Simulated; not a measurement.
# Re2Bi4, PBE: a self-consistent calculation at fixed positions

Program: an electronic-structure code (development build), plane waves with its own PAW datasets. The cell is a known structure type with other elements put in, then strained and with its atoms displaced. It was generated, and needn't be a real material.

## Input

Lengths are in Å, energies in eV and positions fractional. Keys for the starting density, mixing and convergence are left out.

```yaml
crystal:
  lattice:
    - [-3.226347, 3.031451, 2.805687]
    - [3.197605, -2.981118, 2.713249]
    - [3.337364, 3.092136, -2.746848]
  atoms:
    - { symbol: Re, position: [0.255116, 0.257823, 0.013485] }
    - { symbol: Re, position: [0.717391, 0.728953, 0.99099] }
    - { symbol: Bi, position: [0.643016, 0.145582, 0.763807] }
    - { symbol: Bi, position: [0.151151, 0.295696, 0.478396] }
    - { symbol: Bi, position: [0.314036, 0.852042, 0.209204] }
    - { symbol: Bi, position: [0.862516, 0.655879, 0.559862] }
kpoints:
  mp_grid: { grid: [4, 4, 4], shift: [0.0, 0.5, 0.0] }
magnetization:
  spin_polarized: false
scf:
  occupations: { method: cold, width: 0.2601 }
  lower_state_search: "off"
hamiltonian:
  pseudopotentials: { kind: paw }
  xc: pbe
basis:
  ecutwfc: 420
```

## Result

- Free energy: -71312.4564 eV per cell, -11885.4094 eV per atom (its zero depends on the PAW datasets)
- Energy extrapolated to zero smearing: -71312.4558 eV per cell
- Valence electrons: 90
- k-points at the start of the run: 32
- Spin: not polarised

Electrons near each atom are the smooth valence density's integral over a sphere (radii in Å: Re 1.40, Bi 1.40). The spheres may overlap, only waves up to 11 Å⁻¹ are summed, and the values aren't ionic charges.

| Atom | Electrons |
|---|---|
| Re 1 | 14.09 |
| Re 2 | 14.10 |
| Bi 3 | 13.34 |
| Bi 4 | 13.30 |
| Bi 5 | 13.40 |
| Bi 6 | 13.24 |

Long-wave Fourier components of the smooth valence density, as its integral over the cell times exp(-iG·r), in electrons:

| h k l | d, Å | Re | Im |
|---|---|---|---|
| 0 0 1 | 4.547 | 5.46 | 2.54 |
| 1 -1 0 | 4.389 | 10.7 | -3.60 |
| 1 0 -1 | 4.238 | 6.60 | 0.05 |
| 0 1 0 | 4.193 | 1.85 | -1.33 |
| 1 0 0 | 4.137 | -0.28 | -2.19 |
| 0 1 -1 | 4.060 | -1.66 | 4.57 |
| 1 -1 -1 | 3.266 | 5.69 | 1.84 |
| 1 -1 1 | 3.060 | 9.26 | 0.61 |
| 1 1 -1 | 2.759 | 13.0 | 1.93 |
| 1 0 -2 | 2.585 | 12.5 | 0.08 |
| 0 1 1 | 2.583 | 11.9 | 1.10 |
| 2 -1 -1 | 2.544 | -24.3 | -0.51 |
| 1 0 1 | 2.517 | -24.1 | -1.13 |
| 1 -2 0 | 2.507 | -21.4 | 3.25 |

This state isn't known to be the ground state.
